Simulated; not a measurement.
# Os2Si2Sm, PBE: a self-consistent calculation at fixed positions

Program: an electronic-structure code (development build), plane waves with its own PAW datasets. The cell is strained, with displaced atoms. It was generated, and needn't be a real material.

## Input

Lengths are in Å, energies in eV and positions fractional. Keys for the starting density, mixing and convergence are left out.

```yaml
crystal:
  lattice:
    - [0.022153, 4.174752, 0.026622]
    - [4.213255, 0.022153, 0.007406]
    - [2.108947, 2.066973, -4.931035]
  atoms:
    - { symbol: Os, position: [0.76873, 0.220431, 0.477453] }
    - { symbol: Os, position: [0.211989, 0.730928, 0.541632] }
    - { symbol: Si, position: [0.356543, 0.316497, 0.288952] }
    - { symbol: Si, position: [0.631234, 0.660353, 0.737831] }
    - { symbol: Sm, position: [0.981881, 0.987053, 0.006754] }
kpoints:
  mp_grid: { grid: [5, 5, 4], shift: [0.0, 0.0, 0.0] }
magnetization:
  spin_polarized: false
scf:
  occupations: { method: fermi_dirac }
  lower_state_search: "off"
hamiltonian:
  pseudopotentials: { kind: paw }
  xc: pbe
basis:
  ecutwfc: 420
```

## Result

- Free energy: -32283.0782 eV per cell, -6456.6156 eV per atom (its zero depends on the PAW datasets)
- Energy extrapolated to zero smearing: -32282.7123 eV per cell
- Valence electrons: 56
- k-points at the start of the run: 51
- Spin: not polarised

Electrons near each atom are the smooth valence density's integral over a sphere (radii in Å: Os 1.40, Si 1.40, Sm 1.40). The spheres may overlap, only waves up to 11 Å⁻¹ are summed, and the values aren't ionic charges.

| Atom | Electrons |
|---|---|
| Os 1 | 15.25 |
| Os 2 | 15.20 |
| Si 3 | 4.20 |
| Si 4 | 4.24 |
| Sm 5 | 13.71 |

Long-wave Fourier components of the smooth valence density, as the integral over the cell of the density times exp(-iG·r), in electrons:

| h k l | d, Å | Re | Im |
|---|---|---|---|
| 0 0 1 | 4.948 | -13.7 | 1.06 |
| 0 1 0 | 3.881 | 9.66 | 0.85 |
| 0 1 1 | 3.872 | 2.37 | -0.04 |
| 1 0 0 | 3.864 | 12.2 | 1.38 |
| 1 0 1 | 3.829 | 8.77 | 0.87 |
| 1 1 1 | 2.981 | -7.32 | -1.44 |
| 1 -1 0 | 2.950 | -6.92 | 1.84 |
| 1 0 -1 | 2.604 | 2.80 | 0.59 |
| 0 1 -1 | 2.602 | 11.1 | 1.66 |
| 0 1 2 | 2.593 | 14.9 | 0.09 |
| 1 0 2 | 2.572 | 5.03 | 0.27 |
| 1 1 0 | 2.567 | 21.2 | 4.55 |
| 1 -1 -1 | 2.541 | 20.8 | 0.10 |
| 1 1 2 | 2.541 | 21.6 | 2.15 |

This state isn't known to be the ground state. Spin polarisation was switched off, and a magnetic state may lie much lower.
